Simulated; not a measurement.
# S2YbNa, r2SCAN +U with spin-orbit coupling: a self-consistent calculation at fixed positions

Program: an electronic-structure code (development build), plane waves with its own PAW datasets. The cell is a known structure type with other elements put in, then strained and with its atoms displaced. It was generated, and needn't be a real material.

## Input

Lengths are in Å, energies in eV and positions fractional. Keys for the starting density, mixing and convergence are left out.

```yaml
crystal:
  lattice:
    - [2.070241, 3.57851, -0.028624]
    - [-1.930475, 3.497816, -0.032628]
    - [-0.03982, -2.418568, 6.652434]
  atoms:
    - { symbol: S, position: [0.25673, 0.290439, 0.755668] }
    - { symbol: S, position: [0.769956, 0.737663, 0.208465] }
    - { symbol: Yb, position: [0.919465, 0.106115, 0.010409], spin: 1, spin_axis: [0.50075, 0.86557, -0.00692] }
    - { symbol: Na, position: [0.510735, 0.498795, 0.489112] }
kpoints:
  mp_grid: { grid: [5, 5, 3], shift: [0.0, 0.5, 0.5] }
magnetization:
  noncollinear: true
  spin_orbit: true
scf:
  occupations: { method: fermi_dirac }
hamiltonian:
  pseudopotentials: { kind: paw_fr }
  xc: r2scan
  hubbard:
    projectors: all-electron-ortho-atomic
    sites: [{ species: Yb, l: f, u_eff: 3.22 }]
basis:
  ecutwfc: 500
```

## Result

- Free energy: -17088.1714 eV per cell, -4272.0429 eV per atom (its zero depends on the PAW datasets)
- Energy extrapolated to zero smearing: -17088.1598 eV per cell
- Valence electrons: 45
- k-points at the start of the run: 75
- Spin: spinor wavefunctions
- Total spin moment of the cell: about (0.4, 0.8, 0.0) μB

Electrons near each atom are the smooth valence density's integral over a sphere (radii in Å: S 1.32, Yb 1.40, Na 1.40). The spheres may overlap, only waves up to 11 Å⁻¹ are summed, and the values aren't ionic charges. The spin moments are the program's own, under a smooth weight round each atom that overlaps its neighbours', so an atom can show some of a neighbour's spin and they needn't add up to the total.

| Atom | Electrons | Spin moment (x, y, z), μB |
|---|---|---|
| S 1 | 5.34 | 0.01, 0.02, 0.00 |
| S 2 | 5.52 | 0.01, 0.02, 0.00 |
| Yb 3 | 21.93 | 0.40, 0.69, -0.01 |
| Na 4 | 8.23 | 0.00, 0.00, 0.00 |

Eigenvalues of the Hubbard occupation matrices (spin and orbital together):

- Yb 3 4f: 0.11 1.00 1.00 1.00 1.00 1.00 1.00 1.00 1.00 1.00 1.00 1.00 1.00 1.00

Long-wave Fourier components of the smooth valence density, as its integral over the cell times exp(-iG·r), in electrons:

| h k l | d, Å | Re | Im |
|---|---|---|---|
| 0 0 1 | 6.631 | 14.9 | -1.72 |
| 1 1 -1 | 3.492 | 10.4 | -0.76 |
| 1 0 0 | 3.483 | 8.64 | 9.02 |
| 0 1 0 | 3.367 | 5.51 | -10.6 |
| 1 0 -1 | 3.343 | 15.2 | 9.69 |
| 0 0 2 | 3.316 | 18.0 | -2.67 |
| 1 1 0 | 3.313 | 17.6 | -2.08 |
| 0 1 -1 | 3.247 | 14.8 | -8.85 |
| 1 1 -2 | 2.906 | 27.0 | -3.70 |
| 1 0 1 | 2.876 | 25.8 | 6.88 |
| 0 1 1 | 2.805 | 22.5 | -9.75 |
| 1 0 -2 | 2.654 | 4.52 | 10.7 |
| 1 1 1 | 2.620 | 7.06 | -3.29 |
| 0 1 -2 | 2.608 | 6.01 | -6.68 |

This state isn't known to be the ground state.
